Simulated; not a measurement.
# NaNbO2, r2SCAN +U with spin-orbit coupling: a self-consistent calculation at fixed positions

Program: an electronic-structure code (development build), plane waves with its own PAW datasets. The cell is a crystal's, with a point defect. It was generated, and needn't be a real material.

## Input

Lengths are in Å, energies in eV and positions fractional. Keys for the starting density, mixing and convergence are left out.

```yaml
crystal:
  lattice:
    - [3.939407, -0.006822, -0.013588]
    - [-0.006822, 3.873023, -0.040718]
    - [-0.013588, -0.040718, 3.91541]
  atoms:
    - { symbol: Na, position: [0.026821, 0.983762, 0.0134] }
    - { symbol: Nb, position: [0.510602, 0.509238, 0.481315], spin: 1, spin_axis: [-0.00347, -0.0104, 0.99994] }
    - { symbol: O, position: [0.511973, 0.506981, 0.012609] }
    - { symbol: O, position: [0.509307, 0.98636, 0.524201] }
kpoints:
  mp_grid: { grid: [5, 5, 5], shift: [0.0, 0.0, 0.5] }
magnetization:
  noncollinear: true
  spin_orbit: true
scf:
  occupations: { method: fermi_dirac }
hamiltonian:
  pseudopotentials: { kind: paw_fr }
  xc: r2scan
  hubbard:
    projectors: all-electron-ortho-atomic
    sites: [{ species: Nb, l: d, u: 1.84, j: 0.59 }]
basis:
  ecutwfc: 500
```

## Result

- Free energy: -7185.3520 eV per cell, -1796.3380 eV per atom (its zero depends on the PAW datasets)
- Energy extrapolated to zero smearing: -7185.3401 eV per cell
- Valence electrons: 34
- k-points at the start of the run: 125
- Spin: spinor wavefunctions
- Total spin moment of the cell: about (0.0, 0.0, 0.8) μB

Electrons near each atom are the smooth valence density's integral over a sphere (radii in Å: Na 1.40, Nb 1.40, O 0.95). The spheres may overlap, only waves up to 11 Å⁻¹ are summed, and the values aren't ionic charges. The spin moments are the program's own, under a smooth weight round each atom that overlaps its neighbours', so an atom can show some of a neighbour's spin and they needn't add up to the total.

| Atom | Electrons | Spin moment (x, y, z), μB |
|---|---|---|
| Na 1 | 8.23 | 0.00, 0.00, 0.01 |
| Nb 2 | 12.04 | 0.00, -0.01, 0.51 |
| O 3 | 5.82 | 0.00, 0.00, 0.05 |
| O 4 | 5.83 | 0.00, 0.00, 0.03 |

Eigenvalues of the Hubbard occupation matrices (spin and orbital together):

- Nb 2 4d: 0.14 0.15 0.25 0.26 0.34 0.34 0.47 0.48 0.52 0.58

Long-wave Fourier components of the smooth valence density, as its integral over the cell times exp(-iG·r), in electrons:

| h k l | d, Å | Re | Im |
|---|---|---|---|
| 1 0 0 | 3.939 | -11.5 | 0.02 |
| 0 0 1 | 3.915 | -1.14 | -1.25 |
| 0 1 0 | 3.872 | -1.24 | 1.91 |
| 1 0 -1 | 2.787 | 12.4 | -1.30 |
| 0 1 -1 | 2.782 | 3.98 | -1.10 |
| 1 0 1 | 2.767 | 12.2 | -1.51 |
| 1 -1 0 | 2.767 | 12.2 | -1.27 |
| 1 1 0 | 2.757 | 12.3 | -1.82 |
| 0 1 1 | 2.725 | 4.03 | 1.29 |
| 1 1 -1 | 2.275 | 8.39 | 1.75 |
| 1 -1 1 | 2.270 | 7.79 | -4.00 |
| 1 -1 -1 | 2.249 | 8.18 | -0.30 |
| 1 1 1 | 2.233 | 8.06 | -1.95 |
| 2 0 0 | 1.970 | 14.5 | -3.03 |

This state isn't known to be the ground state.
